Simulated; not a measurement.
# ErS2Tl, PBE: a self-consistent calculation at fixed positions

Program: an electronic-structure code (development build), plane waves with its own PAW datasets. The cell is strained, with displaced atoms. It was generated, and needn't be a real material.

## Input

Lengths are in Å, energies in eV and positions fractional. Keys for the starting density, mixing and convergence are left out.

```yaml
crystal:
  lattice:
    - [1.994684, 3.536783, 0.001418]
    - [-1.965111, 3.519709, 0.000789]
    - [-1.97378, 1.169952, 7.635577]
  atoms:
    - { symbol: Er, position: [0.990535, 0.984288, 0.001011] }
    - { symbol: S, position: [0.224901, 0.493649, 0.775239] }
    - { symbol: S, position: [0.679724, 0.54902, 0.215864] }
    - { symbol: Tl, position: [0.443238, 0.009094, 0.510157] }
kpoints:
  mp_grid: { grid: [5, 6, 3], shift: [0.0, 0.0, 0.5] }
magnetization:
  spin_polarized: false
scf:
  occupations: { method: fermi_dirac }
  lower_state_search: "off"
hamiltonian:
  pseudopotentials: { kind: paw }
  xc: pbe
basis:
  ecutwfc: 420
```

## Result

- Free energy: -25339.3289 eV per cell, -6334.8322 eV per atom (its zero depends on the PAW datasets)
- Energy extrapolated to zero smearing: -25339.0306 eV per cell
- Valence electrons: 47
- k-points at the start of the run: 46
- Spin: not polarised

Electrons near each atom are the smooth valence density's integral over a sphere (radii in Å: Er 1.40, S 1.32, Tl 1.40). The spheres may overlap, only waves up to 11 Å⁻¹ are summed, and the values aren't ionic charges.

| Atom | Electrons |
|---|---|
| Er 1 | 19.87 |
| S 2 | 5.26 |
| S 3 | 5.26 |
| Tl 4 | 11.15 |

Long-wave Fourier components of the smooth valence density, as its integral over the cell times exp(-iG·r), in electrons:

| h k l | d, Å | Re | Im |
|---|---|---|---|
| 0 0 1 | 7.636 | 10.7 | 0.65 |
| 0 0 2 | 3.818 | 18.1 | -1.68 |
| 1 1 0 | 3.487 | 7.76 | 0.10 |
| 1 0 0 | 3.427 | 7.35 | -2.10 |
| 0 1 1 | 3.402 | 7.68 | 2.40 |
| 1 1 1 | 3.372 | 16.7 | 2.94 |
| 1 0 -1 | 3.317 | 16.4 | 2.44 |
| 0 1 0 | 3.295 | 16.8 | 1.91 |
| 1 1 -1 | 3.003 | 26.0 | 5.54 |
| 1 0 1 | 2.966 | 25.6 | 4.34 |
| 0 1 2 | 2.949 | 26.0 | -0.40 |
| 1 1 2 | 2.796 | 5.82 | 0.55 |
| 1 0 -2 | 2.763 | 7.06 | -2.22 |
| 0 1 -1 | 2.751 | 5.74 | 1.68 |

This state isn't known to be the ground state.
